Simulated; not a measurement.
# Mn2F6, a composed functional: a self-consistent calculation at fixed positions

Program: an electronic-structure code (development build), plane waves with its own PAW datasets. The cell is a known structure type with other elements put in, at an estimated volume. It was generated, and needn't be a real material.

## Input

Lengths are in Å, energies in eV and positions fractional. Keys for the starting density, mixing and convergence are left out.

```yaml
crystal:
  lattice:
    - [5.242078, 0.0, 0.0]
    - [-2.621039, 1.513254, 4.543536]
    - [-2.621039, -4.539773, 0.0]
  atoms:
    - { symbol: Mn, position: [0.0, 0.0, 0.0], spin: 4.5 }
    - { symbol: Mn, position: [0.0, 0.5, 0.5], spin: 4.5 }
    - { symbol: F, position: [0.9001, 0.75, 0.25] }
    - { symbol: F, position: [0.0999, 0.75, 0.8499] }
    - { symbol: F, position: [0.5, 0.75, 0.6501] }
    - { symbol: F, position: [0.0999, 0.25, 0.75] }
    - { symbol: F, position: [0.9001, 0.25, 0.1501] }
    - { symbol: F, position: [0.5, 0.25, 0.3499] }
kpoints:
  mp_grid: { grid: [5, 4, 4], shift: [0.0, 0.5, 0.0] }
magnetization:
  spin_polarized: true
scf:
  occupations: { method: fermi_dirac }
hamiltonian:
  pseudopotentials: { kind: paw }
  xc:
    exchange: { pbe: { weight: 1.0, kappa: 0.712, mu: 0.1616 } }
    correlation: { pbe: { weight: 1.0, beta: 0.0826 } }
basis:
  ecutwfc: 420
```

## Result

- Free energy: -12562.6508 eV per cell, -1570.3314 eV per atom (its zero depends on the PAW datasets)
- Energy extrapolated to zero smearing: -12562.6264 eV per cell
- Valence electrons: 72
- k-points at the start of the run: 40
- Spin: collinear
- Total spin moment of the cell: about 8.0 μB

Electrons near each atom are the smooth valence density's integral over a sphere (radii in Å: Mn 1.40, F 0.96). The spheres may overlap, only waves up to 11 Å⁻¹ are summed, and the values aren't ionic charges. The spin moments are the program's own, from other spheres that don't overlap.

| Atom | Electrons | Spin moment, μB |
|---|---|---|
| Mn 1 | 14.76 | 3.36 |
| Mn 2 | 14.76 | 3.36 |
| F 3 | 6.70 | 0.05 |
| F 4 | 6.70 | 0.05 |
| F 5 | 6.70 | 0.05 |
| F 6 | 6.70 | 0.05 |
| F 7 | 6.70 | 0.05 |
| F 8 | 6.70 | 0.05 |

Long-wave Fourier components of the smooth valence density, as its integral over the cell times exp(-iG·r), in electrons:

| h k l | d, Å | Re | Im |
|---|---|---|---|
| 1 0 0 | 3.778 | 30.0 | 0.00 |
| 1 -1 -1 | 3.778 | 30.0 | 0.00 |
| 0 1 -1 | 3.778 | 30.0 | 0.00 |
| 0 1 1 | 2.725 | 12.7 | 0.00 |
| 1 1 -1 | 2.725 | 12.7 | 0.00 |
| 1 -2 0 | 2.725 | 12.7 | 0.00 |
| 1 -1 1 | 2.621 | 5.55 | 0.00 |
| 2 -1 -1 | 2.621 | 5.55 | 0.00 |
| 1 0 -2 | 2.621 | 5.55 | 0.00 |
| 0 2 0 | 2.272 | -10.1 | 0.00 |
| 1 1 -2 | 2.270 | 19.1 | 0.00 |
| 1 0 1 | 2.270 | 19.1 | 0.00 |
| 1 -2 1 | 2.270 | -19.1 | 0.00 |
| 1 -1 -2 | 2.270 | -19.1 | 0.00 |

This state isn't known to be the ground state.
